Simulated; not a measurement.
# Pt2ZnHg, PBE: a self-consistent calculation at fixed positions

Program: an electronic-structure code (development build), plane waves with its own PAW datasets. The cell is a known structure type with other elements put in, then strained and with its atoms displaced. It was generated, and needn't be a real material.

## Input

Lengths are in Å, energies in eV and positions fractional. Keys for the starting density, mixing and convergence are left out.

```yaml
crystal:
  lattice:
    - [3.017515, 0.006098, -0.032637]
    - [0.006098, 2.814367, 0.010712]
    - [-0.081479, 0.026742, 7.36979]
  atoms:
    - { symbol: Pt, position: [0.486854, 0.375017, 0.238203] }
    - { symbol: Pt, position: [0.52696, 0.411273, 0.808178] }
    - { symbol: Zn, position: [0.014574, 0.974297, 0.027362] }
    - { symbol: Hg, position: [0.021377, 0.059642, 0.496098] }
kpoints:
  mp_grid: { grid: [6, 6, 3], shift: [0.0, 0.0, 0.5] }
magnetization:
  spin_polarized: false
scf:
  occupations: { method: fermi_dirac }
  lower_state_search: "off"
hamiltonian:
  pseudopotentials: { kind: paw }
  xc: pbe
basis:
  ecutwfc: 420
```

## Result

- Free energy: -42178.7147 eV per cell, -10544.6787 eV per atom (its zero depends on the PAW datasets)
- Energy extrapolated to zero smearing: -42178.6950 eV per cell
- Valence electrons: 68
- k-points at the start of the run: 56
- Spin: not polarised

Electrons near each atom are the smooth valence density's integral over a sphere (radii in Å: Pt 1.40, Zn 1.40, Hg 1.40). The spheres may overlap, only waves up to 11 Å⁻¹ are summed, and the values aren't ionic charges.

| Atom | Electrons |
|---|---|
| Pt 1 | 17.23 |
| Pt 2 | 16.98 |
| Zn 3 | 11.84 |
| Hg 4 | 18.80 |

Long-wave Fourier components of the smooth valence density, as its integral over the cell times exp(-iG·r), in electrons:

| h k l | d, Å | Re | Im |
|---|---|---|---|
| 0 0 1 | 7.368 | -0.19 | -3.39 |
| 0 0 2 | 3.684 | 1.05 | 4.21 |
| 1 0 0 | 3.017 | -0.81 | -1.52 |
| 0 1 0 | 2.814 | 3.19 | -15.7 |
| 1 0 -1 | 2.814 | -5.44 | 2.31 |
| 1 0 1 | 2.771 | -10.5 | 0.47 |
| 0 1 1 | 2.636 | -7.98 | 0.58 |
| 0 1 -1 | 2.623 | -4.12 | 5.34 |
| 0 0 3 | 2.456 | -13.4 | 0.11 |
| 1 0 -2 | 2.360 | 31.8 | 3.88 |
| 1 0 2 | 2.309 | 28.6 | -8.24 |
| 0 1 2 | 2.245 | 27.6 | 0.62 |
| 0 1 -2 | 2.228 | 22.5 | 11.4 |
| 1 1 0 | 2.062 | 24.2 | 4.18 |

This state isn't known to be the ground state.
